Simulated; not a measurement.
# O4Gd2Na2, r2SCAN +U: a self-consistent calculation at fixed positions

Program: an electronic-structure code (development build), plane waves with its own PAW datasets. The cell is a slab in vacuum. It was generated, and needn't be a real material.

## Input

Lengths are in Å, energies in eV and positions fractional. Keys for the starting density, mixing and convergence are left out.

```yaml
crystal:
  lattice:
    - [4.457143, 0.0, 0.0]
    - [-0.26295, -4.671595, 0.0]
    - [0.0, 0.0, 20.40547371]
  atoms:
    - { symbol: O, position: [0.390104, 0.40559, 0.44978152] }
    - { symbol: O, position: [0.814033, 0.36258, 0.5834451] }
    - { symbol: O, position: [0.353976, 0.841397, 0.56709728] }
    - { symbol: O, position: [0.873877, 0.888647, 0.4165549] }
    - { symbol: Gd, position: [0.368202, 0.359763, 0.57300584], spin: 7.0 }
    - { symbol: Gd, position: [0.36567, 0.825176, 0.4396683], spin: 7.0 }
    - { symbol: Na, position: [0.873779, 0.809644, 0.57113597] }
    - { symbol: Na, position: [0.868989, 0.376312, 0.44083612] }
kpoints:
  mp_grid: { grid: [4, 4, 1], shift: [0.0, 0.5, 0.0] }
magnetization:
  spin_polarized: true
scf:
  occupations: { method: fermi_dirac, width: 0.0114 }
hamiltonian:
  pseudopotentials: { kind: paw }
  xc: r2scan
  hubbard:
    projectors: all-electron-ortho-atomic
    sites: [{ species: Gd, l: f, u_eff: 5.72 }]
efield:
  axis: 3
  dipole_correction: true
  amplitude: -0.091
basis:
  ecutwfc: 500
```

## Result

- Free energy: -23953.0217 eV per cell, -2994.1277 eV per atom (its zero depends on the PAW datasets)
- Energy extrapolated to zero smearing: -23953.0217 eV per cell
- Valence electrons: 78
- k-points at the start of the run: 8
- Spin: collinear
- Total spin moment of the cell: about 14.0 μB

Electrons near each atom are the smooth valence density's integral over a sphere (radii in Å: O 0.95, Gd 1.40, Na 1.40). The spheres may overlap, only waves up to 11 Å⁻¹ are summed, and the values aren't ionic charges. The spin moments are the program's own, from other spheres that don't overlap.

| Atom | Electrons | Spin moment, μB |
|---|---|---|
| O 1 | 5.77 | -0.05 |
| O 2 | 5.75 | -0.04 |
| O 3 | 5.69 | -0.05 |
| O 4 | 5.65 | -0.05 |
| Gd 5 | 15.92 | 6.73 |
| Gd 6 | 15.94 | 6.72 |
| Na 7 | 8.65 | 0.00 |
| Na 8 | 8.54 | 0.00 |

Long-wave Fourier components of the smooth valence density, as the integral over the cell of the density times exp(-iG·r), in electrons:

| h k l | d, Å | Re | Im |
|---|---|---|---|
| 0 0 1 | 20.405 | -70.2 | 2.48 |
| 0 0 2 | 10.203 | 49.1 | -3.63 |
| 0 0 3 | 6.802 | -20.4 | 2.67 |
| 0 0 4 | 5.101 | -8.65 | 0.35 |
| 0 1 0 | 4.672 | -6.04 | 4.35 |
| 0 1 1 | 4.554 | 10.7 | -8.25 |
| 0 1 -1 | 4.554 | 0.48 | 0.19 |
| 1 0 0 | 4.450 | -8.91 | -7.60 |
| 1 0 1 | 4.348 | 8.93 | 6.15 |
| 1 0 -1 | 4.348 | 7.97 | 8.62 |
| 0 1 2 | 4.247 | -12.8 | 9.94 |
| 0 1 -2 | 4.247 | 4.13 | -3.71 |
| 0 0 5 | 4.081 | 31.6 | -4.59 |
| 1 0 2 | 4.079 | -7.81 | -4.79 |

This state isn't known to be the ground state.
